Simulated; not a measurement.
# Tl6Ba9Cl6O15, a composed functional: a self-consistent calculation at fixed positions

Program: an electronic-structure code (development build), plane waves with its own PAW datasets. The cell is a slab in vacuum. It was generated, and needn't be a real material.

## Input

Lengths are in Å, energies in eV and positions fractional. Keys for the starting density, mixing and convergence are left out.

```yaml
crystal:
  lattice:
    - [12.956778, 0.0, 0.0]
    - [0.698397, -4.298981, 0.0]
    - [0.0, 0.0, 21.639025]
  atoms:
    - { symbol: Tl, position: [0.86363, 0.57252, 0.10538] }
    - { symbol: Tl, position: [0.923783, 0.572395, 0.302372] }
    - { symbol: Tl, position: [0.984004, 0.572189, 0.500101] }
    - { symbol: Tl, position: [0.186787, 0.400788, 0.072967] }
    - { symbol: Tl, position: [0.24924, 0.412891, 0.271342] }
    - { symbol: Tl, position: [0.305389, 0.408685, 0.467215] }
    - { symbol: Ba, position: [0.055197, 0.996157, 0.184903] }
    - { symbol: Ba, position: [0.112876, 0.000411, 0.385563] }
    - { symbol: Ba, position: [0.169492, 0.987123, 0.582651] }
    - { symbol: Ba, position: [0.675212, 0.154619, 0.023051] }
    - { symbol: Ba, position: [0.736843, 0.149899, 0.221892] }
    - { symbol: Ba, position: [0.795749, 0.155814, 0.419241] }
    - { symbol: Ba, position: [0.374277, 0.836723, 0.153485] }
    - { symbol: Ba, position: [0.433022, 0.835417, 0.353254] }
    - { symbol: Ba, position: [0.494465, 0.822138, 0.548588] }
    - { symbol: Cl, position: [0.619879, 0.721898, 0.131317] }
    - { symbol: Cl, position: [0.678231, 0.699622, 0.330395] }
    - { symbol: Cl, position: [0.738309, 0.704105, 0.525104] }
    - { symbol: Cl, position: [0.435377, 0.297215, 0.046875] }
    - { symbol: Cl, position: [0.490462, 0.283808, 0.246044] }
    - { symbol: Cl, position: [0.550823, 0.27582, 0.439886] }
    - { symbol: O, position: [0.023468, 0.499631, 0.089107] }
    - { symbol: O, position: [0.084735, 0.499337, 0.287873] }
    - { symbol: O, position: [0.144474, 0.499254, 0.480818] }
    - { symbol: O, position: [0.850083, 0.093312, 0.107505] }
    - { symbol: O, position: [0.909352, 0.087639, 0.304962] }
    - { symbol: O, position: [0.967307, 0.06582, 0.500639] }
    - { symbol: O, position: [0.820768, 0.575586, 0.007498] }
    - { symbol: O, position: [0.882989, 0.581939, 0.205702] }
    - { symbol: O, position: [0.935705, 0.589837, 0.401315] }
    - { symbol: O, position: [0.205167, 0.919453, 0.071422] }
    - { symbol: O, position: [0.261213, 0.901152, 0.268329] }
    - { symbol: O, position: [0.325585, 0.888319, 0.466917] }
    - { symbol: O, position: [0.236448, 0.406759, 0.170094] }
    - { symbol: O, position: [0.292029, 0.396188, 0.367258] }
    - { symbol: O, position: [0.348137, 0.400288, 0.566064] }
kpoints:
  mp_grid: { grid: [2, 4, 1], shift: [0.0, 0.0, 0.0] }
magnetization:
  spin_polarized: false
scf:
  occupations: { method: fermi_dirac, width: 0.0382 }
  lower_state_search: "off"
hamiltonian:
  pseudopotentials: { kind: paw }
  xc: { exchange: rpw86, correlation: none }
basis:
  ecutwfc: 420
```

## Result

- Free energy: -136615.0965 eV per cell, -3794.8638 eV per atom (its zero depends on the PAW datasets)
- Energy extrapolated to zero smearing: -136615.0692 eV per cell
- Valence electrons: 300
- k-points at the start of the run: 6
- Spin: not polarised

Electrons near each atom are the smooth valence density's integral over a sphere (radii in Å: Tl 1.40, Ba 1.40, Cl 1.28, O 0.95). The spheres may overlap, only waves up to 11 Å⁻¹ are summed, and the values aren't ionic charges.

| Atom | Electrons |
|---|---|
| Tl 1 | 11.44 |
| Tl 2 | 11.51 |
| Tl 3 | 11.42 |
| Tl 4 | 11.32 |
| Tl 5 | 11.45 |
| Tl 6 | 11.50 |
| Ba 7 | 7.29 |
| Ba 8 | 7.29 |
| Ba 9 | 7.24 |
| Ba 10 | 7.29 |
| Ba 11 | 7.33 |
| Ba 12 | 7.34 |
| Ba 13 | 7.34 |
| Ba 14 | 7.35 |
| Ba 15 | 7.29 |
| Cl 16 | 6.25 |
| Cl 17 | 6.25 |
| Cl 18 | 6.19 |
| Cl 19 | 6.19 |
| Cl 20 | 6.25 |
| Cl 21 | 6.25 |
| O 22 | 5.61 |
| O 23 | 5.67 |
| O 24 | 5.68 |
| O 25 | 5.59 |
| O 26 | 5.63 |
| O 27 | 5.57 |
| O 28 | 5.43 |
| O 29 | 5.62 |
| O 30 | 5.63 |
| O 31 | 5.55 |
| O 32 | 5.62 |
| O 33 | 5.63 |
| O 34 | 5.62 |
| O 35 | 5.65 |
| O 36 | 5.51 |

Long-wave Fourier components of the smooth valence density, as its integral over the cell times exp(-iG·r), in electrons:

| h k l | d, Å | Re | Im |
|---|---|---|---|
| 0 0 1 | 21.639 | -43.8 | -147 |
| 1 0 0 | 12.789 | 33.8 | -25.4 |
| 1 0 1 | 11.010 | -8.66 | -0.36 |
| 1 0 -1 | 11.010 | 6.36 | 47.5 |
| 0 0 2 | 10.819 | 37.3 | -22.4 |
| 1 0 2 | 8.260 | -5.79 | -4.50 |
| 1 0 -2 | 8.260 | 0.65 | 0.59 |
| 0 0 3 | 7.213 | -25.0 | -24.5 |
| 2 0 0 | 6.395 | -21.4 | 28.5 |
| 1 0 3 | 6.283 | -0.70 | 1.19 |
| 1 0 -3 | 6.283 | -9.82 | 17.1 |
| 2 0 1 | 6.132 | 3.09 | 1.62 |
| 2 0 -1 | 6.132 | -33.7 | -22.5 |
| 2 0 2 | 5.505 | -6.50 | 8.74 |

This state isn't known to be the ground state.
